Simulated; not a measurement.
# O2HgCs2, r2SCAN: a self-consistent calculation at fixed positions

Program: an electronic-structure code (development build), plane waves with its own PAW datasets. The cell matches entry 1537428 of the Crystallography Open Database, at 0.980 times its volume per atom.

## Input

Lengths are in Å, energies in eV and positions fractional. Keys for the starting density, mixing and convergence are left out.

```yaml
crystal:
  lattice:
    - [0.0, 4.321113, 0.0]
    - [4.321113, 0.0, 0.0]
    - [2.160557, 2.160557, -7.206822]
  atoms:
    - { symbol: O, position: [0.136, 0.136, 0.728] }
    - { symbol: O, position: [0.864, 0.864, 0.272] }
    - { symbol: Hg, position: [0.0, 0.0, 0.0] }
    - { symbol: Cs, position: [0.343, 0.343, 0.314] }
    - { symbol: Cs, position: [0.657, 0.657, 0.686] }
kpoints:
  mp_grid: { grid: [4, 4, 3], shift: [0.0, 0.0, 0.0] }
magnetization:
  spin_polarized: false
scf:
  occupations: { method: fermi_dirac, width: 0.0746 }
  lower_state_search: "off"
hamiltonian:
  pseudopotentials: { kind: paw }
  xc: r2scan
basis:
  ecutwfc: 500
```

## Result

- Free energy: -26337.3464 eV per cell, -5267.4693 eV per atom (its zero depends on the PAW datasets)
- Energy extrapolated to zero smearing: -26337.3464 eV per cell
- Valence electrons: 50
- k-points at the start of the run: 17
- Spin: not polarised

Electrons near each atom are the smooth valence density's integral over a sphere (radii in Å: O 0.95, Hg 1.40, Cs 1.40). The spheres may overlap, only waves up to 11 Å⁻¹ are summed, and the values aren't ionic charges.

| Atom | Electrons |
|---|---|
| O 1 | 5.61 |
| O 2 | 5.61 |
| Hg 3 | 18.92 |
| Cs 4 | 6.71 |
| Cs 5 | 6.71 |

Long-wave Fourier components of the smooth valence density, as its integral over the cell times exp(-iG·r), in electrons:

| h k l | d, Å | Re | Im |
|---|---|---|---|
| 0 0 1 | 7.207 | 10.8 | 0.00 |
| 0 1 0 | 4.139 | 17.0 | 0.00 |
| 0 1 1 | 4.139 | 17.0 | 0.00 |
| 1 0 0 | 4.139 | 17.0 | 0.00 |
| 1 0 1 | 4.139 | 17.0 | 0.00 |
| 0 0 2 | 3.603 | -1.52 | 0.00 |
| 0 1 -1 | 3.213 | 11.8 | 0.00 |
| 1 0 -1 | 3.213 | 11.8 | 0.00 |
| 0 1 2 | 3.213 | 11.8 | 0.00 |
| 1 0 2 | 3.213 | 11.8 | 0.00 |
| 1 1 1 | 3.055 | 28.0 | 0.00 |
| 1 -1 0 | 3.055 | 28.0 | 0.00 |
| 1 1 0 | 2.813 | 8.52 | 0.00 |
| 1 1 2 | 2.813 | 8.52 | 0.00 |

This state isn't known to be the ground state.
